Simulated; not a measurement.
# AgO3Co, HSE06: a self-consistent calculation at fixed positions

Program: an electronic-structure code (development build), plane waves with its own PAW datasets. The cell is a known structure type with other elements put in, at an estimated volume. It was generated, and needn't be a real material.

## Input

Lengths are in Å, energies in eV and positions fractional. Keys for the starting density, mixing and convergence are left out.

```yaml
crystal:
  lattice:
    - [2.64736662, 2.65051253, 0.0]
    - [2.64736662, -2.65051253, 0.0]
    - [0.0, 0.0, -3.71620159]
  atoms:
    - { symbol: Ag, position: [0.0, 0.0, 0.0] }
    - { symbol: O, position: [0.482, 0.038, 0.5] }
    - { symbol: O, position: [0.962, 0.518, 0.5] }
    - { symbol: O, position: [0.48, 0.52, 0.0] }
    - { symbol: Co, position: [0.469, 0.531, 0.5], spin: 3.0 }
kpoints:
  mp_grid: { grid: [3, 3, 3], shift: [0, 0, 0] }
magnetization:
  spin_polarized: true
scf:
  occupations: { method: fermi_dirac }
hamiltonian:
  pseudopotentials: { kind: paw }
  xc: hse06
basis:
  ecutwfc: 420
```

## Result

The hybrid ran on the mesh above. Its free energy and density were then corrected to a 5×5×5 mesh, by adding the change that a PBE run showed between the two meshes.

- Free energy: -14412.5159 eV per cell, -2882.5032 eV per atom (its zero depends on the PAW datasets)
- Valence electrons: 54
- k-points at the start of the run: 8
- Spin: collinear
- Total spin moment of the cell: about 4.0 μB

Electrons near each atom are the smooth valence density's integral over a sphere (radii in Å: Ag 1.40, O 0.95, Co 1.39). The spheres may overlap, only waves up to 11 Å⁻¹ are summed, and the values aren't ionic charges. The spin moments are the program's own, from other spheres that don't overlap.

| Atom | Electrons | Spin moment, μB |
|---|---|---|
| Ag 1 | 17.83 | 0.17 |
| O 2 | 5.59 | 0.39 |
| O 3 | 5.59 | 0.39 |
| O 4 | 5.58 | 0.54 |
| Co 5 | 18.10 | 2.15 |

Long-wave Fourier components of the smooth valence density, as its integral over the cell times exp(-iG·r), in electrons:

| h k l | d, Å | Re | Im |
|---|---|---|---|
| 0 1 0 | 3.746 | -3.80 | 2.62 |
| 1 0 0 | 3.746 | -3.80 | -2.62 |
| 0 0 1 | 3.716 | -4.19 | 0.00 |
| 1 -1 0 | 2.651 | 18.5 | 2.60 |
| 1 1 0 | 2.647 | 19.1 | 0.00 |
| 0 1 1 | 2.638 | 18.8 | -1.21 |
| 0 1 -1 | 2.638 | 18.8 | -1.21 |
| 1 0 1 | 2.638 | 18.8 | 1.21 |
| 1 0 -1 | 2.638 | 18.8 | 1.21 |
| 1 -1 1 | 2.158 | 9.36 | -0.76 |
| 1 -1 -1 | 2.158 | 9.36 | -0.76 |
| 1 1 1 | 2.156 | 9.05 | 0.00 |
| 1 1 -1 | 2.156 | 9.05 | 0.00 |
| 0 2 0 | 1.873 | 23.5 | -5.87 |

This state isn't known to be the ground state. A hybrid can settle in a wrong state on a partly filled d or f shell, so these values are doubtful.
